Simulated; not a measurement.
# Rh3Sc, r2SCAN: a self-consistent calculation at fixed positions

Program: an electronic-structure code (development build), plane waves with its own PAW datasets. The cell is a known structure type with other elements put in, at an estimated volume. It was generated, and needn't be a real material.

## Input

Lengths are in Å, energies in eV and positions fractional. Keys for the starting density, mixing and convergence are left out.

```yaml
crystal:
  lattice:
    - [3.910559, 0.0, 0.0]
    - [0.0, 3.910559, 0.0]
    - [0.0, 0.0, 3.910559]
  atoms:
    - { symbol: Rh, position: [0.0, 0.5, 0.5] }
    - { symbol: Rh, position: [0.5, 0.0, 0.5] }
    - { symbol: Rh, position: [0.5, 0.5, 0.0] }
    - { symbol: Sc, position: [0.0, 0.0, 0.0] }
kpoints:
  mp_grid: { grid: [5, 5, 5], shift: [0.5, 0.5, 0.5] }
magnetization:
  spin_polarized: false
scf:
  occupations: { method: fermi_dirac }
  lower_state_search: "off"
hamiltonian:
  pseudopotentials: { kind: paw }
  xc: r2scan
basis:
  ecutwfc: 500
```

## Result

- Free energy: -21389.0868 eV per cell, -5347.2717 eV per atom (its zero depends on the PAW datasets)
- Energy extrapolated to zero smearing: -21389.0352 eV per cell
- Valence electrons: 62
- k-points at the start of the run: 10
- Spin: not polarised

Electrons near each atom are the smooth valence density's integral over a sphere (radii in Å: Rh 1.40, Sc 1.40). The spheres may overlap, only waves up to 11 Å⁻¹ are summed, and the values aren't ionic charges.

| Atom | Electrons |
|---|---|
| Rh 1 | 16.39 |
| Rh 2 | 16.39 |
| Rh 3 | 16.39 |
| Sc 4 | 9.84 |

Long-wave Fourier components of the smooth valence density, as its integral over the cell times exp(-iG·r), in electrons:

| h k l | d, Å | Re | Im |
|---|---|---|---|
| 0 0 1 | 3.911 | -5.14 | 0.00 |
| 0 1 0 | 3.911 | -5.14 | 0.00 |
| 1 0 0 | 3.911 | -5.14 | 0.00 |
| 0 1 1 | 2.765 | -4.10 | 0.00 |
| 0 1 -1 | 2.765 | -4.10 | 0.00 |
| 1 0 1 | 2.765 | -4.10 | 0.00 |
| 1 0 -1 | 2.765 | -4.10 | 0.00 |
| 1 1 0 | 2.765 | -4.10 | 0.00 |
| 1 -1 0 | 2.765 | -4.10 | 0.00 |
| 1 1 1 | 2.258 | 28.4 | 0.00 |
| 1 1 -1 | 2.258 | 28.4 | 0.00 |
| 1 -1 1 | 2.258 | 28.4 | 0.00 |
| 1 -1 -1 | 2.258 | 28.4 | 0.00 |
| 0 0 2 | 1.955 | 23.2 | 0.00 |

This state isn't known to be the ground state.
